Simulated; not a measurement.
# IrZr, PBEsol with spin-orbit coupling: a self-consistent calculation at fixed positions

Program: an electronic-structure code (development build), plane waves with its own PAW datasets. The cell is a known structure type with other elements put in, then strained and with its atoms displaced. It was generated, and needn't be a real material.

## Input

Lengths are in Å, energies in eV and positions fractional. Keys for the starting density, mixing and convergence are left out.

```yaml
crystal:
  lattice:
    - [3.188506, -0.001505, -0.010498]
    - [-0.001505, 3.276387, -0.023427]
    - [-0.010498, -0.023427, 3.23204]
  atoms:
    - { symbol: Ir, position: [0.013902, 0.036058, 0.000711] }
    - { symbol: Zr, position: [0.529349, 0.463323, 0.505889] }
kpoints:
  mp_grid: { grid: [6, 6, 6], shift: [0.5, 0.5, 0.0] }
magnetization:
  noncollinear: true
  spin_orbit: true
scf:
  occupations: { method: gaussian, width: 0.1965 }
hamiltonian:
  pseudopotentials: { kind: paw_fr }
  xc: pbesol
basis:
  ecutwfc: 420
```

## Result

- Free energy: -15961.0323 eV per cell, -7980.5161 eV per atom (its zero depends on the PAW datasets)
- Energy extrapolated to zero smearing: -15961.0095 eV per cell
- Valence electrons: 29
- k-points at the start of the run: 108
- Spin: spinor wavefunctions, with every site's spin moment under 0.01 μB

Electrons near each atom are the smooth valence density's integral over a sphere (radii in Å: Ir 1.40, Zr 1.40). The spheres may overlap, only waves up to 11 Å⁻¹ are summed, and the values aren't ionic charges.

| Atom | Electrons |
|---|---|
| Ir 1 | 16.17 |
| Zr 2 | 10.37 |

Long-wave Fourier components of the smooth valence density, as its integral over the cell times exp(-iG·r), in electrons:

| h k l | d, Å | Re | Im |
|---|---|---|---|
| 0 1 0 | 3.276 | 4.16 | -3.99 |
| 0 0 1 | 3.232 | 4.23 | 0.20 |
| 1 0 0 | 3.188 | 4.29 | 0.26 |
| 0 1 -1 | 2.317 | 11.0 | -0.51 |
| 1 -1 0 | 2.286 | 10.7 | -0.62 |
| 0 1 1 | 2.284 | 10.8 | -0.85 |
| 1 1 0 | 2.284 | 10.7 | -2.01 |
| 1 0 -1 | 2.277 | 11.0 | -1.17 |
| 1 0 1 | 2.262 | 10.8 | -1.50 |
| 1 1 -1 | 1.878 | 1.96 | -1.73 |
| 1 -1 1 | 1.871 | 2.39 | 1.84 |
| 1 -1 -1 | 1.862 | 2.29 | 1.68 |
| 1 1 1 | 1.852 | 1.89 | -1.52 |
| 0 2 0 | 1.638 | 4.97 | -0.77 |

This state isn't known to be the ground state.
